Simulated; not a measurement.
# CrRb2F6, PBE +U: a self-consistent calculation at fixed positions

Program: an electronic-structure code (development build), plane waves with its own PAW datasets. The cell is strained, with displaced atoms. It was generated, and needn't be a real material.

## Input

Lengths are in Å, energies in eV and positions fractional. Keys for the starting density, mixing and convergence are left out.

```yaml
crystal:
  lattice:
    - [0.014845, 4.27906, 4.29901]
    - [4.255768, 0.037551, 4.276304]
    - [4.286499, 4.287086, 0.00682]
  atoms:
    - { symbol: Cr, position: [0.025712, 0.969895, 0.01668] }
    - { symbol: Rb, position: [0.255344, 0.262299, 0.225253] }
    - { symbol: Rb, position: [0.748526, 0.745315, 0.733223] }
    - { symbol: F, position: [0.799892, 0.213499, 0.193294] }
    - { symbol: F, position: [0.204663, 0.808417, 0.192189] }
    - { symbol: F, position: [0.218511, 0.795259, 0.784839] }
    - { symbol: F, position: [0.780374, 0.203265, 0.799706] }
    - { symbol: F, position: [0.195616, 0.188924, 0.806835] }
    - { symbol: F, position: [0.815602, 0.790586, 0.219717] }
kpoints:
  mp_grid: { grid: [4, 4, 4], shift: [0.0, 0.5, 0.5] }
magnetization:
  spin_polarized: false
scf:
  occupations: { method: fermi_dirac }
  lower_state_search: "off"
hamiltonian:
  pseudopotentials: { kind: paw }
  xc: pbe
  hubbard:
    projectors: all-electron-ortho-atomic
    sites: [{ species: Cr, l: d, u_eff: 5.71 }]
basis:
  ecutwfc: 420
```

## Result

- Free energy: -14761.6170 eV per cell, -1640.1797 eV per atom (its zero depends on the PAW datasets)
- Energy extrapolated to zero smearing: -14761.6168 eV per cell
- Valence electrons: 74
- k-points at the start of the run: 32
- Spin: not polarised

Electrons near each atom are the smooth valence density's integral over a sphere (radii in Å: Cr 1.40, Rb 1.40, F 0.96). The spheres may overlap, only waves up to 11 Å⁻¹ are summed, and the values aren't ionic charges.

| Atom | Electrons |
|---|---|
| Cr 1 | 17.89 |
| Rb 2 | 7.46 |
| Rb 3 | 7.46 |
| F 4 | 6.76 |
| F 5 | 6.97 |
| F 6 | 6.78 |
| F 7 | 6.71 |
| F 8 | 6.83 |
| F 9 | 6.83 |

Eigenvalues of the Hubbard occupation matrices (for one spin):

- Cr 1 3d: 0.22 0.22 0.30 0.34 0.98

Long-wave Fourier components of the smooth valence density, as the integral over the cell of the density times exp(-iG·r), in electrons:

| h k l | d, Å | Re | Im |
|---|---|---|---|
| 1 1 1 | 4.954 | 24.2 | -0.90 |
| 0 0 1 | 4.944 | 23.1 | -0.92 |
| 1 0 0 | 4.931 | 22.1 | -1.83 |
| 0 1 0 | 4.896 | 22.1 | 1.96 |
| 1 1 0 | 4.284 | 14.6 | -0.49 |
| 1 0 1 | 4.264 | 13.5 | -6.33 |
| 0 1 1 | 4.263 | 13.4 | -1.16 |
| 2 1 1 | 3.033 | 10.9 | -2.42 |
| 1 1 2 | 3.031 | 9.68 | -2.33 |
| 1 0 -1 | 3.028 | 10.3 | -0.69 |
| 1 2 1 | 3.016 | 10.8 | 1.94 |
| 0 1 -1 | 3.012 | 10.5 | -0.52 |
| 1 -1 0 | 2.999 | 9.04 | -4.62 |
| 2 1 0 | 2.586 | 3.82 | -1.31 |

This state isn't known to be the ground state. Spin polarisation was switched off, and a magnetic state may lie much lower.
